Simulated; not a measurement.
# KBa2IrO6, PBE: a self-consistent calculation at fixed positions

Program: an electronic-structure code (development build), plane waves with its own PAW datasets. The cell is a known structure type with other elements put in, at an estimated volume. It was generated, and needn't be a real material.

## Input

Lengths are in Å, energies in eV and positions fractional. Keys for the starting density, mixing and convergence are left out.

```yaml
crystal:
  lattice:
    - [0.0, 4.271684, 4.271684]
    - [4.271684, 0.0, 4.271684]
    - [4.271684, 4.271684, 0.0]
  atoms:
    - { symbol: K, position: [0.5, 0.5, 0.5] }
    - { symbol: Ba, position: [0.25, 0.25, 0.25] }
    - { symbol: Ba, position: [0.75, 0.75, 0.75] }
    - { symbol: Ir, position: [0.0, 0.0, 0.0] }
    - { symbol: O, position: [0.776, 0.224, 0.224] }
    - { symbol: O, position: [0.224, 0.776, 0.224] }
    - { symbol: O, position: [0.224, 0.776, 0.776] }
    - { symbol: O, position: [0.776, 0.224, 0.776] }
    - { symbol: O, position: [0.224, 0.224, 0.776] }
    - { symbol: O, position: [0.776, 0.776, 0.224] }
kpoints:
  mp_grid: { grid: [4, 4, 4], shift: [0.0, 0.0, 0.0] }
magnetization:
  spin_polarized: false
scf:
  occupations: { method: fermi_dirac }
  lower_state_search: "off"
hamiltonian:
  pseudopotentials: { kind: paw }
  xc: pbe
basis:
  ecutwfc: 420
```

## Result

- Free energy: -28778.6461 eV per cell, -2877.8646 eV per atom (its zero depends on the PAW datasets)
- Energy extrapolated to zero smearing: -28778.5244 eV per cell
- Valence electrons: 82
- k-points at the start of the run: 8
- Spin: not polarised

Electrons near each atom are the smooth valence density's integral over a sphere (radii in Å: K 1.40, Ba 1.40, Ir 1.40, O 0.95). The spheres may overlap, only waves up to 11 Å⁻¹ are summed, and the values aren't ionic charges.

| Atom | Electrons |
|---|---|
| K 1 | 8.20 |
| Ba 2 | 7.31 |
| Ba 3 | 7.31 |
| Ir 4 | 17.00 |
| O 5 | 5.65 |
| O 6 | 5.65 |
| O 7 | 5.65 |
| O 8 | 5.65 |
| O 9 | 5.65 |
| O 10 | 5.65 |

Long-wave Fourier components of the smooth valence density, as its integral over the cell times exp(-iG·r), in electrons:

| h k l | d, Å | Re | Im |
|---|---|---|---|
| 0 0 1 | 4.933 | 11.6 | 0.00 |
| 0 1 0 | 4.933 | 11.6 | 0.00 |
| 1 0 0 | 4.933 | 11.6 | 0.00 |
| 1 1 1 | 4.933 | 11.6 | 0.00 |
| 0 1 1 | 4.272 | 19.0 | 0.00 |
| 1 0 1 | 4.272 | 19.0 | 0.00 |
| 1 1 0 | 4.272 | 19.0 | 0.00 |
| 0 1 -1 | 3.021 | 13.6 | 0.00 |
| 1 0 -1 | 3.021 | 13.6 | 0.00 |
| 1 1 2 | 3.021 | 13.6 | 0.00 |
| 1 2 1 | 3.021 | 13.6 | 0.00 |
| 1 -1 0 | 3.021 | 13.6 | 0.00 |
| 2 1 1 | 3.021 | 13.6 | 0.00 |
| 0 1 2 | 2.576 | 2.64 | 0.00 |

This state isn't known to be the ground state.
